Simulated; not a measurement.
# Te4Pb2Ge, r2SCAN with spin-orbit coupling: a self-consistent calculation at fixed positions

Program: an electronic-structure code (development build), plane waves with its own PAW datasets. The cell is a known structure type with other elements put in, at an estimated volume. It was generated, and needn't be a real material.

## Input

Lengths are in Å, energies in eV and positions fractional. Keys for the starting density, mixing and convergence are left out.

```yaml
crystal:
  lattice:
    - [4.250846, 0.0, 0.0]
    - [-2.125423, 3.681342, 0.0]
    - [-2.125423, 1.227114, 12.977665]
  atoms:
    - { symbol: Te, position: [0.289, 0.711, 0.867] }
    - { symbol: Te, position: [0.711, 0.289, 0.133] }
    - { symbol: Pb, position: [0.425, 0.575, 0.275] }
    - { symbol: Pb, position: [0.575, 0.425, 0.725] }
    - { symbol: Ge, position: [0.0, 0.0, 0.0] }
    - { symbol: Te, position: [0.136, 0.864, 0.408] }
    - { symbol: Te, position: [0.864, 0.136, 0.592] }
kpoints:
  mp_grid: { grid: [5, 5, 2], shift: [0.5, 0.5, 0.5] }
magnetization:
  noncollinear: true
  spin_orbit: true
scf:
  occupations: { method: fermi_dirac }
hamiltonian:
  pseudopotentials: { kind: paw_fr }
  xc: r2scan
basis:
  ecutwfc: 500
```

## Result

- Free energy: -56009.3018 eV per cell, -8001.3288 eV per atom (its zero depends on the PAW datasets)
- Energy extrapolated to zero smearing: -56009.2275 eV per cell
- Valence electrons: 106
- k-points at the start of the run: 15
- Spin: spinor wavefunctions, with every site's spin moment under 0.01 μB

Electrons near each atom are the smooth valence density's integral over a sphere (radii in Å: Te 1.40, Pb 1.40, Ge 1.40). The spheres may overlap, only waves up to 11 Å⁻¹ are summed, and the values aren't ionic charges.

| Atom | Electrons |
|---|---|
| Te 1 | 14.11 |
| Te 2 | 14.11 |
| Pb 3 | 12.06 |
| Pb 4 | 12.06 |
| Ge 5 | 12.58 |
| Te 6 | 14.08 |
| Te 7 | 14.08 |

Long-wave Fourier components of the smooth valence density, as its integral over the cell times exp(-iG·r), in electrons:

| h k l | d, Å | Re | Im |
|---|---|---|---|
| 0 0 1 | 12.978 | 4.26 | 0.00 |
| 0 0 2 | 6.489 | -1.54 | 0.00 |
| 0 0 3 | 4.326 | 4.96 | 0.00 |
| 0 1 0 | 3.665 | 3.73 | 0.00 |
| 1 0 0 | 3.665 | 3.73 | 0.00 |
| 1 -1 -1 | 3.665 | 3.73 | 0.00 |
| 0 1 1 | 3.617 | -1.17 | 0.00 |
| 1 0 -1 | 3.617 | -1.17 | 0.00 |
| 1 -1 0 | 3.617 | -1.17 | 0.00 |
| 0 1 -1 | 3.443 | -3.43 | 0.00 |
| 1 0 1 | 3.443 | -3.43 | 0.00 |
| 1 -1 -2 | 3.443 | -3.43 | 0.00 |
| 0 1 2 | 3.328 | -6.13 | 0.00 |
| 1 0 -2 | 3.328 | -6.13 | 0.00 |

This state isn't known to be the ground state.
